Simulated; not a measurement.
# Bi12S12O8, r2SCAN: a self-consistent calculation at fixed positions

Program: an electronic-structure code (development build), plane waves with its own PAW datasets. The cell is a slab in vacuum. It was generated, and needn't be a real material.

## Input

Lengths are in Å, energies in eV and positions fractional. Keys for the starting density, mixing and convergence are left out.

```yaml
crystal:
  lattice:
    - [4.098804, 0.0, 0.0]
    - [0.045945, -3.905212, 0.0]
    - [0.0, 0.0, 49.35543]
  atoms:
    - { symbol: Bi, position: [0.317639, 0.680255, 0.226656] }
    - { symbol: Bi, position: [0.822432, 0.188763, 0.652669] }
    - { symbol: Bi, position: [0.358384, 0.687142, 0.323434] }
    - { symbol: Bi, position: [0.843073, 0.302064, 0.752843] }
    - { symbol: Bi, position: [0.350105, 0.641672, 0.100837] }
    - { symbol: Bi, position: [0.856689, 0.24475, 0.527467] }
    - { symbol: Bi, position: [0.779215, 0.132768, 0.029598] }
    - { symbol: Bi, position: [0.34404, 0.724527, 0.456115] }
    - { symbol: Bi, position: [0.820343, 0.234055, 0.378712] }
    - { symbol: Bi, position: [0.386555, 0.769268, 0.802918] }
    - { symbol: Bi, position: [0.823305, 0.194722, 0.174864] }
    - { symbol: Bi, position: [0.362504, 0.718654, 0.605664] }
    - { symbol: S, position: [0.349856, 0.631282, 0.150493] }
    - { symbol: S, position: [0.843455, 0.212074, 0.577555] }
    - { symbol: S, position: [0.269266, 0.708109, 0.401921] }
    - { symbol: S, position: [0.859982, 0.218754, 0.831445] }
    - { symbol: S, position: [0.292706, 0.730553, 0.030779] }
    - { symbol: S, position: [0.870998, 0.224779, 0.460579] }
    - { symbol: S, position: [0.842771, 0.152051, 0.092449] }
    - { symbol: S, position: [0.300737, 0.706604, 0.519139] }
    - { symbol: S, position: [0.828472, 0.239171, 0.300668] }
    - { symbol: S, position: [0.376602, 0.723793, 0.719946] }
    - { symbol: S, position: [0.880784, 0.191473, 0.253686] }
    - { symbol: S, position: [0.369173, 0.69175, 0.68385] }
    - { symbol: O, position: [0.362946, 0.122068, 0.202453] }
    - { symbol: O, position: [0.871128, 0.718555, 0.633438] }
    - { symbol: O, position: [0.811272, 0.69595, 0.196688] }
    - { symbol: O, position: [0.336304, 0.241234, 0.627864] }
    - { symbol: O, position: [0.34825, 0.193542, 0.347257] }
    - { symbol: O, position: [0.852846, 0.755068, 0.77501] }
    - { symbol: O, position: [0.829883, 0.705523, 0.346309] }
    - { symbol: O, position: [0.415048, 0.284382, 0.772486] }
kpoints:
  mp_grid: { grid: [5, 5, 1], shift: [0.5, 0.0, 0.0] }
magnetization:
  spin_polarized: false
scf:
  occupations: { method: fermi_dirac, width: 0.0348 }
  lower_state_search: "off"
hamiltonian:
  pseudopotentials: { kind: paw }
  xc: r2scan
basis:
  ecutwfc: 500
```

## Result

- Free energy: -164348.5429 eV per cell, -5135.8920 eV per atom (its zero depends on the PAW datasets)
- Energy extrapolated to zero smearing: -164348.5157 eV per cell
- Valence electrons: 300
- k-points at the start of the run: 13
- Spin: not polarised

Electrons near each atom are the smooth valence density's integral over a sphere (radii in Å: Bi 1.40, S 1.32, O 0.95). The spheres may overlap, only waves up to 11 Å⁻¹ are summed, and the values aren't ionic charges.

| Atom | Electrons |
|---|---|
| Bi 1 | 12.59 |
| Bi 2 | 12.72 |
| Bi 3 | 12.64 |
| Bi 4 | 12.87 |
| Bi 5 | 12.71 |
| Bi 6 | 12.72 |
| Bi 7 | 12.69 |
| Bi 8 | 12.63 |
| Bi 9 | 12.45 |
| Bi 10 | 12.46 |
| Bi 11 | 12.62 |
| Bi 12 | 12.59 |
| S 13 | 5.36 |
| S 14 | 5.33 |
| S 15 | 5.26 |
| S 16 | 5.05 |
| S 17 | 5.31 |
| S 18 | 5.28 |
| S 19 | 5.25 |
| S 20 | 5.30 |
| S 21 | 5.19 |
| S 22 | 5.79 |
| S 23 | 5.19 |
| S 24 | 5.80 |
| O 25 | 5.68 |
| O 26 | 5.73 |
| O 27 | 5.67 |
| O 28 | 5.71 |
| O 29 | 5.63 |
| O 30 | 5.70 |
| O 31 | 5.61 |
| O 32 | 5.73 |

Long-wave Fourier components of the smooth valence density, as its integral over the cell times exp(-iG·r), in electrons:

| h k l | d, Å | Re | Im |
|---|---|---|---|
| 0 0 1 | 49.355 | -45.7 | -20.8 |
| 0 0 2 | 24.678 | -41.4 | -38.1 |
| 0 0 3 | 16.452 | -1.22 | -32.7 |
| 0 0 4 | 12.339 | -2.21 | -24.8 |
| 0 0 5 | 9.871 | 43.7 | 2.06 |
| 0 0 6 | 8.226 | 19.8 | 5.10 |
| 0 0 7 | 7.051 | -57.9 | -33.6 |
| 0 0 8 | 6.169 | 7.47 | -1.61 |
| 0 0 9 | 5.484 | 25.0 | 11.2 |
| 0 0 10 | 4.936 | -3.73 | -25.0 |
| 0 0 11 | 4.487 | 18.2 | -9.59 |
| 0 0 12 | 4.113 | -14.3 | -29.6 |
| 1 0 0 | 4.098 | -7.88 | 6.00 |
| 1 0 1 | 4.085 | -13.6 | 5.28 |

This state isn't known to be the ground state.
